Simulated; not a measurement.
# O8RbCr4, PBE +U: a self-consistent calculation at fixed positions

Program: an electronic-structure code (development build), plane waves with its own PAW datasets. The cell matches entry 1525024 of the Crystallography Open Database, at 1.037 times its volume per atom.

## Input

Lengths are in Å, energies in eV and positions fractional. Keys for the starting density, mixing and convergence are left out.

```yaml
crystal:
  lattice:
    - [7.0764663, 1.49313894, 0.0]
    - [7.0764663, -1.49313894, 0.0]
    - [7.03132795, 0.0, -7.03132795]
  atoms:
    - { symbol: O, position: [0.162, 0.162, 0.377] }
    - { symbol: O, position: [0.838, 0.838, 0.623] }
    - { symbol: O, position: [0.153, 0.153, 0.642] }
    - { symbol: O, position: [0.847, 0.847, 0.358] }
    - { symbol: Rb, position: [0.5, 0.5, 0.0] }
    - { symbol: O, position: [0.54, 0.54, 0.299] }
    - { symbol: O, position: [0.46, 0.46, 0.701] }
    - { symbol: Cr, position: [0.163, 0.163, 0.184] }
    - { symbol: Cr, position: [0.837, 0.837, 0.816] }
    - { symbol: O, position: [0.205, 0.205, 0.949] }
    - { symbol: O, position: [0.795, 0.795, 0.051] }
    - { symbol: Cr, position: [0.347, 0.347, 0.489] }
    - { symbol: Cr, position: [0.653, 0.653, 0.511] }
kpoints:
  mp_grid: { grid: [6, 6, 3], shift: [0.0, 0.0, 0.0] }
magnetization:
  spin_polarized: true
scf:
  occupations: { method: fermi_dirac }
hamiltonian:
  pseudopotentials: { kind: paw }
  xc: pbe
  hubbard:
    projectors: all-electron-ortho-atomic
    sites: [{ species: Cr, l: d, u_eff: 3.2 }]
basis:
  ecutwfc: 420
```

## Result

- Free energy: -21313.5758 eV per cell, -1639.5058 eV per atom (its zero depends on the PAW datasets)
- Energy extrapolated to zero smearing: -21313.5286 eV per cell
- Valence electrons: 113
- k-points at the start of the run: 34
- Spin: collinear
- Total spin moment of the cell: about 9.0 μB

Electrons near each atom are the smooth valence density's integral over a sphere (radii in Å: O 0.95, Rb 1.40, Cr 1.40). The spheres may overlap, only waves up to 11 Å⁻¹ are summed, and the values aren't ionic charges. The spin moments are the program's own, from other spheres that don't overlap.

| Atom | Electrons | Spin moment, μB |
|---|---|---|
| O 1 | 5.71 | -0.26 |
| O 2 | 5.71 | -0.26 |
| O 3 | 5.71 | -0.10 |
| O 4 | 5.71 | -0.10 |
| Rb 5 | 7.51 | 0.00 |
| O 6 | 5.71 | -0.25 |
| O 7 | 5.71 | -0.25 |
| Cr 8 | 14.29 | 2.09 |
| Cr 9 | 14.29 | 2.09 |
| O 10 | 5.71 | -0.10 |
| O 11 | 5.71 | -0.10 |
| Cr 12 | 14.23 | 2.15 |
| Cr 13 | 14.23 | 2.15 |

Long-wave Fourier components of the smooth valence density, as the integral over the cell of the density times exp(-iG·r), in electrons:

| h k l | d, Å | Re | Im |
|---|---|---|---|
| 1 1 1 | 7.076 | -15.5 | 0.00 |
| 0 0 1 | 7.031 | -15.5 | 0.00 |
| 1 1 0 | 5.004 | -20.6 | 0.00 |
| 1 1 2 | 4.972 | -20.8 | 0.00 |
| 2 2 2 | 3.538 | 9.99 | 0.00 |
| 0 0 2 | 3.516 | 9.43 | 0.00 |
| 2 2 1 | 3.169 | 28.9 | 0.00 |
| 1 1 -1 | 3.157 | 18.3 | 0.00 |
| 2 2 3 | 3.152 | 18.1 | 0.00 |
| 1 1 3 | 3.140 | 29.0 | 0.00 |
| 0 1 0 | 2.862 | -1.25 | 0.00 |
| 1 0 0 | 2.862 | -1.25 | 0.00 |
| 0 1 1 | 2.860 | -1.34 | 0.00 |
| 1 0 1 | 2.860 | -1.34 | 0.00 |

This state isn't known to be the ground state.
